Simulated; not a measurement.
# O4IPrAu2, PBE: a self-consistent calculation at fixed positions

Program: an electronic-structure code (development build), plane waves with its own PAW datasets. The cell is a known structure type with other elements put in, then strained and with its atoms displaced. It was generated, and needn't be a real material.

## Input

Lengths are in Å, energies in eV and positions fractional. Keys for the starting density, mixing and convergence are left out.

```yaml
crystal:
  lattice:
    - [3.805499, 0.052574, 0.053539]
    - [0.052574, 3.858755, -0.006728]
    - [0.129754, -0.016305, 9.188148]
  atoms:
    - { symbol: O, position: [0.498752, 0.007721, 0.841971] }
    - { symbol: O, position: [0.983918, 0.492456, 0.855168] }
    - { symbol: O, position: [0.499641, 0.992672, 0.143081] }
    - { symbol: O, position: [0.989357, 0.501163, 0.162216] }
    - { symbol: I, position: [0.030377, 0.994736, 0.494031] }
    - { symbol: Pr, position: [0.016505, 0.975709, 0.99035] }
    - { symbol: Au, position: [0.487973, 0.515184, 0.732924] }
    - { symbol: Au, position: [0.502348, 0.486565, 0.243896] }
kpoints:
  mp_grid: { grid: [5, 5, 2], shift: [0.0, 0.5, 0.5] }
magnetization:
  spin_polarized: false
scf:
  occupations: { method: fermi_dirac }
  lower_state_search: "off"
hamiltonian:
  pseudopotentials: { kind: paw }
  xc: pbe
basis:
  ecutwfc: 420
```

## Result

- Free energy: -43012.2685 eV per cell, -5376.5336 eV per atom (its zero depends on the PAW datasets)
- Energy extrapolated to zero smearing: -43012.0792 eV per cell
- Valence electrons: 92
- k-points at the start of the run: 25
- Spin: not polarised

Electrons near each atom are the smooth valence density's integral over a sphere (radii in Å: O 0.95, I 1.40, Pr 1.40, Au 1.40). The spheres may overlap, only waves up to 11 Å⁻¹ are summed, and the values aren't ionic charges.

| Atom | Electrons |
|---|---|
| O 1 | 5.61 |
| O 2 | 5.62 |
| O 3 | 5.62 |
| O 4 | 5.65 |
| I 5 | 14.96 |
| Pr 6 | 10.54 |
| Au 7 | 17.71 |
| Au 8 | 17.92 |

Long-wave Fourier components of the smooth valence density, as its integral over the cell times exp(-iG·r), in electrons:

| h k l | d, Å | Re | Im |
|---|---|---|---|
| 0 0 1 | 9.185 | 7.86 | 0.01 |
| 0 0 2 | 4.593 | -15.1 | -2.23 |
| 0 1 0 | 3.858 | -8.11 | 1.49 |
| 1 0 0 | 3.803 | -8.33 | -3.10 |
| 0 1 -1 | 3.562 | -1.74 | -0.19 |
| 0 1 1 | 3.551 | -5.40 | 0.94 |
| 1 0 1 | 3.550 | -2.61 | 1.51 |
| 1 0 -1 | 3.479 | -4.72 | 2.54 |
| 0 0 3 | 3.062 | -19.2 | 0.60 |
| 1 0 2 | 2.971 | 37.5 | 3.32 |
| 0 1 -2 | 2.960 | 37.5 | -3.00 |
| 0 1 2 | 2.948 | 38.7 | 5.22 |
| 1 0 -2 | 2.889 | 36.8 | -7.11 |
| 1 1 0 | 2.746 | 18.8 | -1.59 |

This state isn't known to be the ground state.
